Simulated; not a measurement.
# Co2C2O6, PBE +U: a self-consistent calculation at fixed positions

Program: an electronic-structure code (development build), plane waves with its own PAW datasets. The cell matches entry 9000101 of the Crystallography Open Database, at 0.991 times its volume per atom.

## Input

Lengths are in Å, energies in eV and positions fractional. Keys for the starting density, mixing and convergence are left out.

```yaml
crystal:
  lattice:
    - [2.32213994, 1.34069047, 4.97120702]
    - [-2.32213994, 1.34069047, 4.97120702]
    - [0.0, -2.68138093, 4.97120702]
  atoms:
    - { symbol: Co, position: [0.0, 0.0, 0.0], spin: 3.0 }
    - { symbol: Co, position: [0.5, 0.5, 0.5], spin: -3.0 }
    - { symbol: C, position: [0.25, 0.25, 0.25], spin: 0.0 }
    - { symbol: C, position: [0.75, 0.75, 0.75], spin: 0.0 }
    - { symbol: O, position: [0.5261, 0.9739, 0.25], spin: 0.0 }
    - { symbol: O, position: [0.25, 0.5261, 0.9739], spin: 0.0 }
    - { symbol: O, position: [0.9739, 0.25, 0.5261], spin: 0.0 }
    - { symbol: O, position: [0.4739, 0.0261, 0.75], spin: 0.0 }
    - { symbol: O, position: [0.75, 0.4739, 0.0261], spin: 0.0 }
    - { symbol: O, position: [0.0261, 0.75, 0.4739], spin: 0.0 }
kpoints:
  mp_grid: { grid: [5, 5, 5], shift: [0.0, 0.0, 0.0] }
magnetization:
  spin_polarized: true
scf:
  occupations: { method: fermi_dirac }
hamiltonian:
  pseudopotentials: { kind: paw }
  xc: pbe
  hubbard: { projectors: atomic, sites: [{ species: Co, l: d, u_eff: 3.07 }] }
basis:
  ecutwfc: 420
```

## Result

- Free energy: -14153.4767 eV per cell, -1415.3477 eV per atom (its zero depends on the PAW datasets)
- Energy extrapolated to zero smearing: -14153.4767 eV per cell
- Valence electrons: 78
- k-points at the start of the run: 23
- Spin: collinear
- Total spin moment of the cell: about 0.0 μB

Electrons near each atom are the smooth valence density's integral over a sphere (radii in Å: Co 1.39, C 1.06, O 0.95). The spheres may overlap, only waves up to 11 Å⁻¹ are summed, and the values aren't ionic charges. The spin moments are the program's own, from other spheres that don't overlap.

| Atom | Electrons | Spin moment, μB |
|---|---|---|
| Co 1 | 16.36 | 2.57 |
| Co 2 | 16.36 | -2.57 |
| C 3 | 5.99 | 0.00 |
| C 4 | 5.99 | 0.00 |
| O 5 | 6.00 | 0.00 |
| O 6 | 6.00 | 0.00 |
| O 7 | 6.00 | 0.00 |
| O 8 | 6.00 | 0.00 |
| O 9 | 6.00 | 0.00 |
| O 10 | 6.00 | 0.00 |

Long-wave Fourier components of the smooth valence density, as its integral over the cell times exp(-iG·r), in electrons:

| h k l | d, Å | Re | Im |
|---|---|---|---|
| 0 1 1 | 3.540 | 15.4 | 0.00 |
| 1 0 1 | 3.540 | 15.4 | 0.00 |
| 1 1 0 | 3.540 | 15.4 | 0.00 |
| 1 1 2 | 2.734 | 32.9 | 0.00 |
| 1 2 1 | 2.734 | 32.9 | 0.00 |
| 2 1 1 | 2.734 | 32.9 | 0.00 |
| 2 2 2 | 2.486 | -3.97 | 0.00 |
| 0 1 -1 | 2.322 | 14.9 | 0.00 |
| 1 0 -1 | 2.322 | 14.9 | 0.00 |
| 1 -1 0 | 2.322 | 14.9 | 0.00 |
| 0 1 2 | 2.104 | -14.9 | 0.00 |
| 1 0 2 | 2.104 | 14.9 | 0.00 |
| 0 2 1 | 2.104 | 14.9 | 0.00 |
| 1 2 0 | 2.104 | -14.9 | 0.00 |

This state isn't known to be the ground state.
